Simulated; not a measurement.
# Fe2Ti2N6, a composed functional: a self-consistent calculation at fixed positions

Program: an electronic-structure code (development build), plane waves with its own PAW datasets. The cell is a known structure type with other elements put in, at an estimated volume. It was generated, and needn't be a real material.

## Input

Lengths are in Å, energies in eV and positions fractional. Keys for the starting density, mixing and convergence are left out.

```yaml
crystal:
  lattice:
    - [5.145174, 0.0, 0.0]
    - [-2.572587, 4.455851, 0.0]
    - [0.0, -2.970564, 4.745335]
  atoms:
    - { symbol: Fe, position: [0.35732, 0.71464, 0.07196] }
    - { symbol: Fe, position: [0.64268, 0.28536, 0.92804] }
    - { symbol: Ti, position: [0.14748, 0.29496, 0.44244] }
    - { symbol: Ti, position: [0.85252, 0.70504, 0.55756] }
    - { symbol: "N", position: [0.56342, 0.51441, 0.73425] }
    - { symbol: "N", position: [0.21984, 0.78326, 0.73425] }
    - { symbol: "N", position: [0.95099, 0.17083, 0.73425] }
    - { symbol: "N", position: [0.43658, 0.48559, 0.26575] }
    - { symbol: "N", position: [0.78016, 0.21674, 0.26575] }
    - { symbol: "N", position: [0.04901, 0.82917, 0.26575] }
kpoints:
  mp_grid: { grid: [4, 5, 4], shift: [0.5, 0.5, 0.0] }
magnetization:
  spin_polarized: false
scf:
  occupations: { method: fermi_dirac }
  lower_state_search: "off"
hamiltonian:
  pseudopotentials: { kind: paw }
  xc: { exchange: { pbe: 0.6, slater: 0.4 }, correlation: lyp }
total_charge: -1
basis:
  ecutwfc: 420
```

## Result

- Free energy: -16089.2440 eV per cell, -1608.9244 eV per atom (its zero depends on the PAW datasets)
- Energy extrapolated to zero smearing: -16089.0741 eV per cell
- Valence electrons: 87
- k-points at the start of the run: 40
- Spin: not polarised

Electrons near each atom are the smooth valence density's integral over a sphere (radii in Å: Fe 1.40, Ti 1.40, N 1.02). The spheres may overlap, only waves up to 11 Å⁻¹ are summed, and the values aren't ionic charges.

| Atom | Electrons |
|---|---|
| Fe 1 | 15.69 |
| Fe 2 | 15.69 |
| Ti 3 | 12.26 |
| Ti 4 | 12.26 |
| N 5 | 4.83 |
| N 6 | 4.83 |
| N 7 | 4.83 |
| N 8 | 4.83 |
| N 9 | 4.83 |
| N 10 | 4.83 |

Long-wave Fourier components of the smooth valence density, as its integral over the cell times exp(-iG·r), in electrons:

| h k l | d, Å | Re | Im |
|---|---|---|---|
| 0 0 1 | 4.745 | 4.28 | 0.00 |
| 0 1 -1 | 4.252 | -3.80 | 0.00 |
| 1 0 0 | 4.252 | -3.80 | 0.00 |
| 1 -1 0 | 4.252 | -3.80 | 0.00 |
| 0 1 0 | 3.777 | -12.7 | 0.00 |
| 1 0 -1 | 3.777 | -12.7 | 0.00 |
| 1 -1 1 | 3.777 | -12.7 | 0.00 |
| 0 1 -2 | 2.781 | -29.4 | 0.00 |
| 1 0 1 | 2.781 | -29.4 | 0.00 |
| 1 -1 -1 | 2.781 | -29.4 | 0.00 |
| 1 1 -1 | 2.573 | 24.9 | 0.00 |
| 1 -2 1 | 2.573 | 24.9 | 0.00 |
| 2 -1 0 | 2.573 | 24.9 | 0.00 |
| 0 1 1 | 2.399 | 2.66 | 0.00 |

This state isn't known to be the ground state.
